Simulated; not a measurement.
# Cl6Rb2Zr, PBE: a self-consistent calculation at fixed positions

Program: an electronic-structure code (development build), plane waves with its own PAW datasets. The cell is a known structure type with other elements put in, then strained and with its atoms displaced. It was generated, and needn't be a real material.

## Input

Lengths are in Å, energies in eV and positions fractional. Keys for the starting density, mixing and convergence are left out.

```yaml
crystal:
  lattice:
    - [7.201493, 0.095749, -0.089027]
    - [-3.517825, 5.980731, -0.018114]
    - [-0.069661, -0.056585, 5.435343]
  atoms:
    - { symbol: Cl, position: [0.158094, 0.792103, 0.236259] }
    - { symbol: Cl, position: [0.154521, 0.363458, 0.20987] }
    - { symbol: Cl, position: [0.668623, 0.809049, 0.233419] }
    - { symbol: Cl, position: [0.798658, 0.107415, 0.860519] }
    - { symbol: Cl, position: [0.343491, 0.206249, 0.787834] }
    - { symbol: Cl, position: [0.817314, 0.661752, 0.761604] }
    - { symbol: Rb, position: [0.324261, 0.652698, 0.663855] }
    - { symbol: Rb, position: [0.654774, 0.34852, 0.346864] }
    - { symbol: Zr, position: [0.010319, 0.986951, 0.000553] }
kpoints:
  mp_grid: { grid: [3, 3, 4], shift: [0.5, 0.5, 0.0] }
magnetization:
  spin_polarized: false
scf:
  occupations: { method: fermi_dirac }
  lower_state_search: "off"
hamiltonian:
  pseudopotentials: { kind: paw }
  xc: pbe
basis:
  ecutwfc: 420
```

## Result

- Free energy: -17210.7480 eV per cell, -1912.3053 eV per atom (its zero depends on the PAW datasets)
- Energy extrapolated to zero smearing: -17210.7480 eV per cell
- Valence electrons: 72
- k-points at the start of the run: 19
- Spin: not polarised

Electrons near each atom are the smooth valence density's integral over a sphere (radii in Å: Cl 1.28, Rb 1.40, Zr 1.40). The spheres may overlap, only waves up to 11 Å⁻¹ are summed, and the values aren't ionic charges.

| Atom | Electrons |
|---|---|
| Cl 1 | 6.29 |
| Cl 2 | 6.29 |
| Cl 3 | 6.29 |
| Cl 4 | 6.41 |
| Cl 5 | 6.28 |
| Cl 6 | 6.33 |
| Rb 7 | 7.48 |
| Rb 8 | 7.47 |
| Zr 9 | 10.28 |

Long-wave Fourier components of the smooth valence density, as the integral over the cell of the density times exp(-iG·r), in electrons:

| h k l | d, Å | Re | Im |
|---|---|---|---|
| 1 0 0 | 6.253 | 7.10 | 0.35 |
| 1 -1 0 | 6.108 | 10.2 | 0.30 |
| 0 1 0 | 6.026 | 4.28 | 3.28 |
| 0 0 1 | 5.433 | 9.75 | -1.18 |
| 1 0 -1 | 4.168 | 11.7 | 2.91 |
| 1 -1 -1 | 4.082 | 10.1 | -0.31 |
| 0 1 -1 | 4.077 | 12.6 | -3.52 |
| 1 -1 1 | 4.038 | 10.4 | 4.96 |
| 1 0 1 | 4.038 | 12.2 | -1.16 |
| 0 1 1 | 3.995 | 13.7 | -0.29 |
| 2 -1 0 | 3.599 | 7.87 | 2.80 |
| 1 1 0 | 3.548 | 7.48 | 5.11 |
| 1 -2 0 | 3.469 | 8.50 | 1.61 |
| 2 0 0 | 3.127 | -10.0 | -2.96 |

This state isn't known to be the ground state.
